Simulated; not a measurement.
# RbSe2Cr, r2SCAN0: a self-consistent calculation at fixed positions

Program: an electronic-structure code (development build), plane waves with its own PAW datasets. The cell is a known structure type with other elements put in, then strained and with its atoms displaced. It was generated, and needn't be a real material.

## Input

Lengths are in Å, energies in eV and positions fractional. Keys for the starting density, mixing and convergence are left out.

```yaml
crystal:
  lattice:
    - [3.862113, 0.011085, 0.0021]
    - [-1.921457, 3.392055, -0.028902]
    - [-1.923519, 1.060568, 8.039641]
  atoms:
    - { symbol: Rb, position: [0.171952, 0.843074, 0.498933] }
    - { symbol: Se, position: [0.383935, 0.607924, 0.168172] }
    - { symbol: Cr, position: [0.986482, 0.983384, 0.010197], spin: 3.0 }
    - { symbol: Se, position: [0.62234, 0.391972, 0.829319] }
kpoints:
  mp_grid: { grid: [3, 3, 1], shift: [0, 0, 0] }
magnetization:
  spin_polarized: true
scf:
  occupations: { method: fermi_dirac, width: 0.0411 }
hamiltonian:
  pseudopotentials: { kind: paw }
  xc: r2scan0
basis:
  ecutwfc: 500
```

## Result

The hybrid ran on the mesh above. Its free energy and density were then corrected to a 5×5×3 mesh, by adding the change that an r2SCAN run showed between the two meshes.

- Free energy: -17618.2047 eV per cell, -4404.5512 eV per atom (its zero depends on the PAW datasets)
- Valence electrons: 55
- k-points at the start of the run: 5
- Spin: collinear
- Total spin moment of the cell: about 3.0 μB

Electrons near each atom are the smooth valence density's integral over a sphere (radii in Å: Rb 1.40, Se 1.40, Cr 1.40). The spheres may overlap, only waves up to 11 Å⁻¹ are summed, and the values aren't ionic charges. The spin moments are the program's own, from other spheres that don't overlap.

| Atom | Electrons | Spin moment, μB |
|---|---|---|
| Rb 1 | 7.46 | -0.01 |
| Se 2 | 15.14 | -0.15 |
| Cr 3 | 12.97 | 3.16 |
| Se 4 | 15.07 | -0.18 |

Long-wave Fourier components of the smooth valence density, as its integral over the cell times exp(-iG·r), in electrons:

| h k l | d, Å | Re | Im |
|---|---|---|---|
| 0 0 1 | 8.049 | 19.9 | -0.75 |
| 0 0 2 | 4.025 | 2.56 | -1.51 |
| 0 1 0 | 3.372 | -5.81 | 5.05 |
| 1 0 0 | 3.330 | -5.07 | -3.02 |
| 1 -1 -1 | 3.313 | -6.47 | 5.11 |
| 0 1 1 | 3.256 | 11.2 | -3.45 |
| 1 0 -1 | 3.248 | 13.1 | 5.37 |
| 1 -1 0 | 3.235 | 10.9 | -4.30 |
| 0 1 -1 | 2.982 | -13.3 | -1.75 |
| 1 0 1 | 2.931 | -13.2 | 4.04 |
| 1 -1 -2 | 2.917 | -12.5 | -1.85 |
| 1 0 -2 | 2.771 | 30.2 | -2.17 |
| 1 -1 1 | 2.764 | 29.7 | 2.34 |
| 0 1 2 | 2.757 | 30.2 | 3.25 |

This state isn't known to be the ground state.
